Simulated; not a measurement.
# Ni2F4, PBE: a self-consistent calculation at fixed positions

Program: an electronic-structure code (development build), plane waves with its own PAW datasets. The cell is strained, with displaced atoms. It was generated, and needn't be a real material.

## Input

Lengths are in Å, energies in eV and positions fractional. Keys for the starting density, mixing and convergence are left out.

```yaml
crystal:
  lattice:
    - [4.776589, -7.0e-05, 0.035909]
    - [-7.0e-05, 4.768007, 0.014243]
    - [0.023815, 0.009446, 3.15137]
  atoms:
    - { symbol: Ni, position: [0.980133, 0.967759, 0.993373] }
    - { symbol: Ni, position: [0.510972, 0.48167, 0.498699] }
    - { symbol: F, position: [0.309307, 0.308172, 0.049488] }
    - { symbol: F, position: [0.217753, 0.788599, 0.495086] }
    - { symbol: F, position: [0.732076, 0.728093, 0.995958] }
    - { symbol: F, position: [0.801536, 0.20224, 0.480801] }
kpoints:
  mp_grid: { grid: [4, 4, 6], shift: [0.5, 0.5, 0.5] }
magnetization:
  spin_polarized: true
scf:
  occupations: { method: fermi_dirac }
hamiltonian:
  pseudopotentials: { kind: paw }
  xc: pbe
basis:
  ecutwfc: 420
```

## Result

- Free energy: -14910.9034 eV per cell, -2485.1506 eV per atom (its zero depends on the PAW datasets)
- Energy extrapolated to zero smearing: -14910.9009 eV per cell
- Valence electrons: 64
- k-points at the start of the run: 48
- Spin: collinear
- Total spin moment of the cell: about 0.0 μB

Electrons near each atom are the smooth valence density's integral over a sphere (radii in Å: Ni 1.38, F 0.96). The spheres may overlap, only waves up to 11 Å⁻¹ are summed, and the values aren't ionic charges. The spin moments are the program's own, from other spheres that don't overlap.

| Atom | Electrons | Spin moment, μB |
|---|---|---|
| Ni 1 | 18.05 | -1.44 |
| Ni 2 | 17.46 | 1.56 |
| F 3 | 6.70 | 0.09 |
| F 4 | 6.70 | -0.05 |
| F 5 | 6.84 | 0.00 |
| F 6 | 6.72 | -0.04 |

Long-wave Fourier components of the smooth valence density, as its integral over the cell times exp(-iG·r), in electrons:

| h k l | d, Å | Re | Im |
|---|---|---|---|
| 1 0 0 | 4.776 | 0.18 | 3.18 |
| 0 1 0 | 4.768 | 0.04 | 1.80 |
| 1 -1 0 | 3.374 | 29.4 | -2.97 |
| 1 1 0 | 3.374 | 29.0 | 7.30 |
| 0 0 1 | 3.151 | -0.25 | -1.98 |
| 1 0 1 | 2.649 | 19.0 | 2.40 |
| 0 1 1 | 2.636 | 17.6 | 5.34 |
| 0 1 -1 | 2.622 | 21.8 | 3.45 |
| 1 0 -1 | 2.612 | 21.2 | 0.49 |
| 2 0 0 | 2.388 | 7.27 | 4.45 |
| 0 2 0 | 2.384 | 6.50 | 8.84 |
| 1 1 1 | 2.320 | -16.6 | 5.95 |
| 1 -1 1 | 2.311 | 17.2 | 0.08 |
| 1 -1 -1 | 2.296 | 16.5 | 0.73 |

This state isn't known to be the ground state.
